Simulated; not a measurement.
# Nd2P2, a composed functional: a self-consistent calculation at fixed positions

Program: an electronic-structure code (development build), plane waves with its own PAW datasets. The cell is a known structure type with other elements put in, at an estimated volume. It was generated, and needn't be a real material.

## Input

Lengths are in Å, energies in eV and positions fractional. Keys for the starting density, mixing and convergence are left out.

```yaml
crystal:
  lattice:
    - [0.0, 2.912336, 2.912336]
    - [2.912336, 0.0, 2.912336]
    - [5.824672, 5.824672, 0.0]
  atoms:
    - { symbol: Nd, position: [0.0, 0.0, 0.0], spin: 3.0 }
    - { symbol: Nd, position: [0.0, 0.0, 0.5], spin: -3.0 }
    - { symbol: P, position: [0.5, 0.5, 0.25] }
    - { symbol: P, position: [0.5, 0.5, 0.75] }
kpoints:
  mp_grid: { grid: [5, 5, 3], shift: [0.0, 0.0, 0.0] }
magnetization:
  spin_polarized: true
scf:
  occupations: { method: cold, width: 0.0878 }
hamiltonian:
  pseudopotentials: { kind: paw }
  xc: { exchange: { rpw86: 0.43, rpbe: 0.57 }, correlation: lyp }
basis:
  ecutwfc: 420
```

## Result

- Free energy: -16246.2323 eV per cell, -4061.5581 eV per atom (its zero depends on the PAW datasets)
- Energy extrapolated to zero smearing: -16246.2323 eV per cell
- Valence electrons: 38
- k-points at the start of the run: 38 (the crystal's symmetry wasn't imposed)
- Spin: collinear
- Total spin moment of the cell: about 0.0 μB

Electrons near each atom are the smooth valence density's integral over a sphere (radii in Å: Nd 1.40, P 1.39). The spheres may overlap, only waves up to 11 Å⁻¹ are summed, and the values aren't ionic charges. The spin moments are the program's own, from other spheres that don't overlap.

| Atom | Electrons | Spin moment, μB |
|---|---|---|
| Nd 1 | 11.54 | 3.05 |
| Nd 2 | 11.53 | -3.05 |
| P 3 | 4.67 | 0.00 |
| P 4 | 4.67 | 0.00 |

Long-wave Fourier components of the smooth valence density, as its integral over the cell times exp(-iG·r), in electrons:

| h k l | d, Å | Re | Im |
|---|---|---|---|
| 0 0 2 | 3.363 | 10.2 | 0.00 |
| 0 1 0 | 3.363 | 10.2 | 0.00 |
| 1 0 0 | 3.363 | 10.2 | 0.00 |
| 1 1 2 | 3.363 | 10.2 | 0.00 |
| 0 1 2 | 2.912 | 16.2 | 0.00 |
| 1 0 2 | 2.912 | 16.2 | 0.00 |
| 1 1 0 | 2.912 | 16.2 | 0.00 |
| 0 1 -2 | 2.059 | 7.59 | 0.00 |
| 1 0 -2 | 2.059 | 7.59 | 0.00 |
| 1 1 4 | 2.059 | 7.58 | 0.00 |
| 1 2 2 | 2.059 | 7.58 | 0.00 |
| 1 -1 0 | 2.059 | 7.58 | 0.00 |
| 2 1 2 | 2.059 | 7.58 | 0.00 |
| 0 1 4 | 1.756 | 4.41 | 0.00 |

This state isn't known to be the ground state. An open f shell has many self-consistent states, and a run often ends in a higher one.
